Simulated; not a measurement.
# Ta2P2, PBE: a self-consistent calculation at fixed positions

Program: an electronic-structure code (development build), plane waves with its own PAW datasets. The cell matches entry 9008974 of the Crystallography Open Database, at 0.973 times its volume per atom.

## Input

Lengths are in Å, energies in eV and positions fractional. Keys for the starting density, mixing and convergence are left out.

```yaml
crystal:
  lattice:
    - [0.0, 3.29957, 0.0]
    - [3.29957, 0.0, 0.0]
    - [1.649785, 1.649785, -5.642958]
  atoms:
    - { symbol: Ta, position: [0.0, 0.0, 0.0] }
    - { symbol: Ta, position: [0.75, 0.25, 0.5] }
    - { symbol: P, position: [0.5, 0.5, 0.0] }
    - { symbol: P, position: [0.25, 0.75, 0.5] }
kpoints:
  mp_grid: { grid: [6, 6, 3], shift: [0.5, 0.5, 0.0] }
magnetization:
  spin_polarized: false
scf:
  occupations: { method: fermi_dirac }
  lower_state_search: "off"
hamiltonian:
  pseudopotentials: { kind: paw }
  xc: pbe
basis:
  ecutwfc: 420
```

## Result

- Free energy: -21375.8458 eV per cell, -5343.9615 eV per atom (its zero depends on the PAW datasets)
- Energy extrapolated to zero smearing: -21375.7971 eV per cell
- Valence electrons: 36
- k-points at the start of the run: 33
- Spin: not polarised

Electrons near each atom are the smooth valence density's integral over a sphere (radii in Å: Ta 1.40, P 1.39). The spheres may overlap, only waves up to 11 Å⁻¹ are summed, and the values aren't ionic charges.

| Atom | Electrons |
|---|---|
| Ta 1 | 11.65 |
| Ta 2 | 11.65 |
| P 3 | 5.33 |
| P 4 | 5.33 |

Long-wave Fourier components of the smooth valence density, as its integral over the cell times exp(-iG·r), in electrons:

| h k l | d, Å | Re | Im |
|---|---|---|---|
| 0 1 0 | 3.167 | 5.01 | -5.01 |
| 0 1 1 | 3.167 | 5.01 | 5.01 |
| 1 0 0 | 3.167 | 5.01 | 5.01 |
| 1 0 1 | 3.167 | 5.01 | -5.01 |
| 0 0 2 | 2.821 | 15.4 | 0.00 |
| 0 1 2 | 2.481 | 3.99 | -3.99 |
| 0 1 -1 | 2.481 | 3.99 | 3.99 |
| 1 0 2 | 2.481 | 3.99 | 3.99 |
| 1 0 -1 | 2.481 | 3.99 | -3.99 |
| 1 1 0 | 2.156 | 9.01 | 0.00 |
| 1 1 2 | 2.156 | 9.01 | 0.00 |
| 1 -1 1 | 2.156 | 9.01 | 0.00 |
| 1 -1 -1 | 2.156 | 9.01 | 0.00 |
| 0 1 3 | 1.863 | 2.76 | 2.76 |

This state isn't known to be the ground state.
